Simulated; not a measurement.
# O8Y2Cl2Bi4Sb, LDA: a self-consistent calculation at fixed positions

Program: an electronic-structure code (development build), plane waves with its own PAW datasets. The cell is a crystal's, with a point defect. It was generated, and needn't be a real material.

## Input

Lengths are in Å, energies in eV and positions fractional. Keys for the starting density, mixing and convergence are left out.

```yaml
crystal:
  lattice:
    - [7.880402, 0.037486, -0.010959]
    - [0.018743, 3.894118, -0.011354]
    - [3.927553, -0.007464, 9.010829]
  atoms:
    - { symbol: O, position: [0.339256, 0.991502, 0.841745] }
    - { symbol: O, position: [0.831461, 0.002205, 0.84426] }
    - { symbol: O, position: [0.081063, 0.497784, 0.847178] }
    - { symbol: O, position: [0.579974, 0.491448, 0.847612] }
    - { symbol: O, position: [0.176246, 0.018602, 0.151017] }
    - { symbol: O, position: [0.66853, 0.001719, 0.151021] }
    - { symbol: O, position: [0.416024, 0.493656, 0.156821] }
    - { symbol: O, position: [0.926494, 0.479215, 0.158445] }
    - { symbol: "Y", position: [0.999004, 0.004081, 0.997574] }
    - { symbol: "Y", position: [0.502805, 0.008322, 0.000205] }
    - { symbol: Cl, position: [0.253362, 0.983715, 0.503178] }
    - { symbol: Cl, position: [0.752536, 0.016099, 0.498685] }
    - { symbol: Bi, position: [0.392905, 0.494074, 0.722286] }
    - { symbol: Bi, position: [0.890718, 0.511027, 0.717542] }
    - { symbol: Bi, position: [0.112325, 0.510976, 0.27809] }
    - { symbol: Bi, position: [0.615351, 0.50446, 0.281673] }
    - { symbol: Sb, position: [0.99145, 0.093572, 0.482919] }
kpoints:
  mp_grid: { grid: [3, 5, 2], shift: [0.5, 0.0, 0.5] }
magnetization:
  spin_polarized: false
scf:
  occupations: { method: fermi_dirac }
  lower_state_search: "off"
hamiltonian:
  pseudopotentials: { kind: paw }
  xc: lda
total_charge: 1
basis:
  ecutwfc: 420
```

## Result

- Free energy: -68712.3842 eV per cell, -4041.9050 eV per atom (its zero depends on the PAW datasets)
- Energy extrapolated to zero smearing: -68712.3310 eV per cell
- Valence electrons: 158
- k-points at the start of the run: 15
- Spin: not polarised

Electrons near each atom are the smooth valence density's integral over a sphere (radii in Å: O 0.95, Y 1.40, Cl 1.28, Bi 1.40, Sb 1.40). The spheres may overlap, only waves up to 11 Å⁻¹ are summed, and the values aren't ionic charges.

| Atom | Electrons |
|---|---|
| O 1 | 5.63 |
| O 2 | 5.63 |
| O 3 | 5.61 |
| O 4 | 5.62 |
| O 5 | 5.63 |
| O 6 | 5.62 |
| O 7 | 5.60 |
| O 8 | 5.62 |
| Y 9 | 8.83 |
| Y 10 | 8.88 |
| Cl 11 | 6.36 |
| Cl 12 | 6.83 |
| Bi 13 | 12.73 |
| Bi 14 | 12.87 |
| Bi 15 | 13.04 |
| Bi 16 | 12.66 |
| Sb 17 | 14.51 |

Long-wave Fourier components of the smooth valence density, as its integral over the cell times exp(-iG·r), in electrons:

| h k l | d, Å | Re | Im |
|---|---|---|---|
| 0 0 1 | 9.016 | 9.25 | -1.22 |
| 1 0 0 | 7.228 | 13.1 | 0.79 |
| 1 0 1 | 7.213 | -13.7 | -2.93 |
| 1 0 -1 | 4.785 | -11.8 | 0.74 |
| 1 0 2 | 4.773 | 10.5 | 2.92 |
| 0 0 2 | 4.508 | -19.3 | 2.46 |
| 2 0 1 | 3.940 | -27.2 | -1.32 |
| 0 1 0 | 3.894 | -7.41 | -6.80 |
| 2 0 0 | 3.614 | 21.4 | 1.40 |
| 2 0 2 | 3.607 | 20.8 | 3.11 |
| 0 1 -1 | 3.582 | 4.06 | 4.33 |
| 0 1 1 | 3.567 | 1.83 | 3.49 |
| 1 1 0 | 3.444 | 8.53 | -4.20 |
| 1 1 1 | 3.436 | -10.7 | 4.63 |

This state isn't known to be the ground state.
